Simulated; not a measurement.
# N3U2, PBE: a self-consistent calculation at fixed positions

Program: an electronic-structure code (development build), plane waves with its own PAW datasets. The cell matches entry 1539157 of the Crystallography Open Database, at 1.008 times its volume per atom.

## Input

Lengths are in Å, energies in eV and positions fractional. Keys for the starting density, mixing and convergence are left out.

```yaml
crystal:
  lattice:
    - [3.70567576, 0.0, 0.0]
    - [-1.85283788, 3.20920945, 0.0]
    - [0.0, 0.0, 5.85528854]
  atoms:
    - { symbol: "N", position: [0.3333, 0.6667, 0.655] }
    - { symbol: "N", position: [0.6667, 0.3333, 0.345] }
    - { symbol: U, position: [0.3333, 0.6667, 0.255] }
    - { symbol: U, position: [0.6667, 0.3333, 0.745] }
    - { symbol: "N", position: [0.0, 0.0, 0.0] }
kpoints:
  mp_grid: { grid: [6, 6, 3], shift: [0.0, 0.0, 0.5] }
magnetization:
  spin_polarized: true
scf:
  occupations: { method: fermi_dirac }
hamiltonian:
  pseudopotentials: { kind: paw }
  xc: pbe
basis:
  ecutwfc: 420
```

## Result

- Free energy: -29339.7093 eV per cell, -5867.9419 eV per atom (its zero depends on the PAW datasets)
- Energy extrapolated to zero smearing: -29339.6048 eV per cell
- Valence electrons: 43
- k-points at the start of the run: 34
- Spin: collinear
- Total spin moment of the cell: about 2.9 μB

Electrons near each atom are the smooth valence density's integral over a sphere (radii in Å: N 1.02, U 1.40). The spheres may overlap, only waves up to 11 Å⁻¹ are summed, and the values aren't ionic charges. The spin moments are the program's own, from other spheres that don't overlap.

| Atom | Electrons | Spin moment, μB |
|---|---|---|
| N 1 | 5.09 | -0.07 |
| N 2 | 5.09 | -0.07 |
| U 3 | 11.14 | 1.13 |
| U 4 | 11.14 | 1.13 |
| N 5 | 4.72 | -0.14 |

Long-wave Fourier components of the smooth valence density, as the integral over the cell of the density times exp(-iG·r), in electrons:

| h k l | d, Å | Re | Im |
|---|---|---|---|
| 0 0 1 | 5.855 | -1.24 | 0.00 |
| 1 0 0 | 3.209 | -6.09 | 0.00 |
| 0 1 0 | 3.209 | -6.09 | 0.00 |
| 1 -1 0 | 3.209 | -6.10 | 0.00 |
| 0 0 2 | 2.928 | -9.62 | 0.00 |
| 0 1 1 | 2.814 | 9.02 | 0.00 |
| 0 1 -1 | 2.814 | 1.59 | 0.00 |
| 1 0 1 | 2.814 | 1.59 | 0.00 |
| 1 0 -1 | 2.814 | 9.02 | 0.00 |
| 1 -1 1 | 2.814 | 9.02 | 0.00 |
| 1 -1 -1 | 2.814 | 1.59 | 0.00 |
| 1 0 2 | 2.163 | 2.21 | 0.00 |
| 1 0 -2 | 2.163 | 9.38 | 0.00 |
| 0 1 2 | 2.163 | 9.38 | 0.00 |

This state isn't known to be the ground state. An open f shell has many self-consistent states, and a run often ends in a higher one.
